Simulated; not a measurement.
# Ti2O4, a composed functional: a self-consistent calculation at fixed positions

Program: an electronic-structure code (development build), plane waves with its own PAW datasets. The cell is a known structure type with other elements put in, at an estimated volume. It was generated, and needn't be a real material.

## Input

Lengths are in Å, energies in eV and positions fractional. Keys for the starting density, mixing and convergence are left out.

```yaml
crystal:
  lattice:
    - [4.833479, 0.0, 0.0]
    - [0.0, 4.833479, 0.0]
    - [0.0, 0.0, 2.805578]
  atoms:
    - { symbol: Ti, position: [0.0, 0.0, 0.0], spin: 1.0 }
    - { symbol: Ti, position: [0.5, 0.5, 0.5], spin: 1.0 }
    - { symbol: O, position: [0.3018, 0.3018, 0.0] }
    - { symbol: O, position: [0.1982, 0.8018, 0.5] }
    - { symbol: O, position: [0.6982, 0.6982, 0.0] }
    - { symbol: O, position: [0.8018, 0.1982, 0.5] }
kpoints:
  mp_grid: { grid: [2, 2, 4], shift: [0, 0, 0] }
magnetization:
  spin_polarized: true
scf:
  occupations: { method: fermi_dirac }
hamiltonian:
  pseudopotentials: { kind: paw }
  xc: { preset: r2scan0, exx: 0.093 }
basis:
  ecutwfc: 500
```

## Result

The hybrid ran on the mesh above. Its free energy and density were then corrected to a 4×4×6 mesh, by adding the change that an r2SCAN run showed between the two meshes.

- Free energy: -7290.4183 eV per cell, -1215.0697 eV per atom (its zero depends on the PAW datasets)
- Valence electrons: 48
- k-points at the start of the run: 9
- Spin: collinear, with every site's spin moment under 0.01 μB

Electrons near each atom are the smooth valence density's integral over a sphere (radii in Å: Ti 1.40, O 0.95). The spheres may overlap, only waves up to 11 Å⁻¹ are summed, and the values aren't ionic charges.

| Atom | Electrons |
|---|---|
| Ti 1 | 11.69 |
| Ti 2 | 11.69 |
| O 3 | 5.77 |
| O 4 | 5.77 |
| O 5 | 5.77 |
| O 6 | 5.77 |

Long-wave Fourier components of the smooth valence density, as its integral over the cell times exp(-iG·r), in electrons:

| h k l | d, Å | Re | Im |
|---|---|---|---|
| 1 1 0 | 3.418 | 17.4 | 0.00 |
| 1 -1 0 | 3.418 | 17.4 | 0.00 |
| 0 1 1 | 2.426 | 6.82 | 0.00 |
| 0 1 -1 | 2.426 | 6.82 | 0.00 |
| 1 0 1 | 2.426 | 6.82 | 0.00 |
| 1 0 -1 | 2.426 | 6.82 | 0.00 |
| 0 2 0 | 2.417 | -0.27 | 0.00 |
| 2 0 0 | 2.417 | -0.27 | 0.00 |
| 1 1 1 | 2.168 | -12.1 | 0.00 |
| 1 1 -1 | 2.168 | -12.1 | 0.00 |
| 1 -1 1 | 2.168 | 12.1 | 0.00 |
| 1 -1 -1 | 2.168 | 12.1 | 0.00 |
| 1 2 0 | 2.162 | 7.86 | 0.00 |
| 1 -2 0 | 2.162 | -7.86 | 0.00 |

This state isn't known to be the ground state. A hybrid can settle in a wrong state on a partly filled d or f shell, so these values are doubtful.
